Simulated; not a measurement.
# Ir3Hf3Sn3, r2SCAN: a self-consistent calculation at fixed positions

Program: an electronic-structure code (development build), plane waves with its own PAW datasets. The cell is a known structure type with other elements put in, at an estimated volume. It was generated, and needn't be a real material.

## Input

Lengths are in Å, energies in eV and positions fractional. Keys for the starting density, mixing and convergence are left out.

```yaml
crystal:
  lattice:
    - [7.430135, 0.0, 0.0]
    - [-3.715067, 6.43469, 0.0]
    - [0.0, 0.0, 3.716082]
  atoms:
    - { symbol: Ir, position: [0.0, 0.0, 0.5] }
    - { symbol: Hf, position: [0.602, 0.0, 0.5] }
    - { symbol: Hf, position: [0.398, 0.398, 0.5] }
    - { symbol: Hf, position: [0.0, 0.602, 0.5] }
    - { symbol: Sn, position: [0.265, 0.0, 0.0] }
    - { symbol: Sn, position: [0.735, 0.735, 0.0] }
    - { symbol: Sn, position: [0.0, 0.265, 0.0] }
    - { symbol: Ir, position: [0.3333, 0.6667, 0.0] }
    - { symbol: Ir, position: [0.6667, 0.3333, 0.0] }
kpoints:
  mp_grid: { grid: [3, 3, 5], shift: [0.0, 0.0, 0.0] }
magnetization:
  spin_polarized: false
scf:
  occupations: { method: methfessel_paxton, width: 0.036 }
  lower_state_search: "off"
hamiltonian:
  pseudopotentials: { kind: paw }
  xc: r2scan
basis:
  ecutwfc: 500
```

## Result

- Free energy: -101167.7505 eV per cell, -11240.8612 eV per atom (its zero depends on the PAW datasets)
- Energy extrapolated to zero smearing: -101167.7502 eV per cell
- Valence electrons: 171
- k-points at the start of the run: 12
- Spin: not polarised

Electrons near each atom are the smooth valence density's integral over a sphere (radii in Å: Ir 1.40, Hf 1.40, Sn 1.40). The spheres may overlap, only waves up to 11 Å⁻¹ are summed, and the values aren't ionic charges.

| Atom | Electrons |
|---|---|
| Ir 1 | 16.24 |
| Hf 2 | 23.80 |
| Hf 3 | 23.80 |
| Hf 4 | 23.80 |
| Sn 5 | 12.48 |
| Sn 6 | 12.49 |
| Sn 7 | 12.48 |
| Ir 8 | 16.08 |
| Ir 9 | 16.08 |

Long-wave Fourier components of the smooth valence density, as its integral over the cell times exp(-iG·r), in electrons:

| h k l | d, Å | Re | Im |
|---|---|---|---|
| 0 1 0 | 6.435 | -4.28 | 0.00 |
| 1 0 0 | 6.435 | -4.28 | 0.00 |
| 1 -1 0 | 6.435 | -4.29 | 0.00 |
| 0 0 1 | 3.716 | -18.0 | 0.00 |
| 1 1 0 | 3.715 | -0.98 | 21.3 |
| 1 -2 0 | 3.715 | -0.98 | 21.3 |
| 2 -1 0 | 3.715 | -0.98 | -21.3 |
| 0 1 1 | 3.218 | -3.46 | 0.00 |
| 0 1 -1 | 3.218 | -3.46 | 0.00 |
| 1 0 1 | 3.218 | -3.46 | 0.00 |
| 1 0 -1 | 3.218 | -3.46 | 0.00 |
| 1 -1 1 | 3.218 | -3.47 | 0.00 |
| 1 -1 -1 | 3.218 | -3.47 | 0.00 |
| 0 2 0 | 3.217 | 20.0 | 0.00 |

This state isn't known to be the ground state.
